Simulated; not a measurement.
# Hg14Cl14, r2SCAN: a self-consistent calculation at fixed positions

Program: an electronic-structure code (development build), plane waves with its own PAW datasets. The cell is a slab in vacuum. It was generated, and needn't be a real material.

## Input

Lengths are in Å, energies in eV and positions fractional. Keys for the starting density, mixing and convergence are left out.

```yaml
crystal:
  lattice:
    - [4.281629, 0.0, 0.0]
    - [2.370842, -5.738487, 0.0]
    - [0.0, 0.0, 39.971985]
  atoms:
    - { symbol: Hg, position: [0.073599, 0.79743, 0.011028] }
    - { symbol: Hg, position: [0.028657, 0.091373, 0.110277] }
    - { symbol: Hg, position: [0.86766, 0.416814, 0.212648] }
    - { symbol: Hg, position: [0.74806, 0.668669, 0.312517] }
    - { symbol: Hg, position: [0.59171, 0.960925, 0.412352] }
    - { symbol: Hg, position: [0.477814, 0.277238, 0.514945] }
    - { symbol: Hg, position: [0.392842, 0.512478, 0.616492] }
    - { symbol: Hg, position: [0.761648, 0.494423, 0.087645] }
    - { symbol: Hg, position: [0.632232, 0.779133, 0.189566] }
    - { symbol: Hg, position: [0.55306, 0.054332, 0.290558] }
    - { symbol: Hg, position: [0.434443, 0.346231, 0.391611] }
    - { symbol: Hg, position: [0.380095, 0.621119, 0.495169] }
    - { symbol: Hg, position: [0.170579, 0.900906, 0.59632] }
    - { symbol: Hg, position: [0.092675, 0.212432, 0.696005] }
    - { symbol: Cl, position: [0.269631, 0.407152, 0.038845] }
    - { symbol: Cl, position: [0.210225, 0.693259, 0.135084] }
    - { symbol: Cl, position: [0.075611, 0.026708, 0.237336] }
    - { symbol: Cl, position: [0.021221, 0.255565, 0.337559] }
    - { symbol: Cl, position: [0.832589, 0.612154, 0.435776] }
    - { symbol: Cl, position: [0.778919, 0.809662, 0.540932] }
    - { symbol: Cl, position: [0.586455, 0.158756, 0.634481] }
    - { symbol: Cl, position: [0.612519, 0.848006, 0.063687] }
    - { symbol: Cl, position: [0.496194, 0.169135, 0.164832] }
    - { symbol: Cl, position: [0.382655, 0.454743, 0.266313] }
    - { symbol: Cl, position: [0.223902, 0.764724, 0.369451] }
    - { symbol: Cl, position: [0.143995, 0.047975, 0.470725] }
    - { symbol: Cl, position: [0.033695, 0.324194, 0.571055] }
    - { symbol: Cl, position: [0.903182, 0.631256, 0.667806] }
kpoints:
  mp_grid: { grid: [5, 3, 1], shift: [0.5, 0.5, 0.0] }
magnetization:
  spin_polarized: false
scf:
  occupations: { method: fermi_dirac }
  lower_state_search: "off"
hamiltonian:
  pseudopotentials: { kind: paw }
  xc: r2scan
basis:
  ecutwfc: 500
```

## Result

- Free energy: -208769.3438 eV per cell, -7456.0480 eV per atom (its zero depends on the PAW datasets)
- Energy extrapolated to zero smearing: -208769.2134 eV per cell
- Valence electrons: 378
- k-points at the start of the run: 8
- Spin: not polarised

Electrons near each atom are the smooth valence density's integral over a sphere (radii in Å: Hg 1.40, Cl 1.28). The spheres may overlap, only waves up to 11 Å⁻¹ are summed, and the values aren't ionic charges.

| Atom | Electrons |
|---|---|
| Hg 1 | 18.43 |
| Hg 2 | 18.60 |
| Hg 3 | 18.77 |
| Hg 4 | 18.62 |
| Hg 5 | 18.83 |
| Hg 6 | 18.85 |
| Hg 7 | 18.90 |
| Hg 8 | 18.72 |
| Hg 9 | 18.76 |
| Hg 10 | 18.65 |
| Hg 11 | 18.66 |
| Hg 12 | 18.87 |
| Hg 13 | 18.65 |
| Hg 14 | 18.39 |
| Cl 15 | 6.19 |
| Cl 16 | 6.22 |
| Cl 17 | 6.24 |
| Cl 18 | 6.20 |
| Cl 19 | 6.35 |
| Cl 20 | 6.17 |
| Cl 21 | 6.40 |
| Cl 22 | 6.32 |
| Cl 23 | 6.22 |
| Cl 24 | 6.22 |
| Cl 25 | 6.21 |
| Cl 26 | 6.19 |
| Cl 27 | 6.20 |
| Cl 28 | 6.13 |

Long-wave Fourier components of the smooth valence density, as the integral over the cell of the density times exp(-iG·r), in electrons:

| h k l | d, Å | Re | Im |
|---|---|---|---|
| 0 0 1 | 39.972 | -80.1 | -107 |
| 0 0 2 | 19.986 | 21.6 | -76.6 |
| 0 0 3 | 13.324 | 19.5 | -6.11 |
| 0 0 4 | 9.993 | -16.9 | -13.3 |
| 0 0 5 | 7.994 | -0.48 | -24.3 |
| 0 0 6 | 6.662 | 3.64 | -8.49 |
| 0 1 0 | 5.739 | -9.80 | 4.63 |
| 0 0 7 | 5.710 | -5.04 | -0.20 |
| 0 1 1 | 5.680 | 19.2 | 16.0 |
| 0 1 -1 | 5.680 | -9.24 | 19.0 |
| 0 1 2 | 5.516 | -9.45 | 33.8 |
| 0 1 -2 | 5.516 | -3.25 | 10.8 |
| 0 1 3 | 5.271 | -5.68 | -0.78 |
| 0 1 -3 | 5.271 | 19.4 | 9.29 |

This state isn't known to be the ground state.
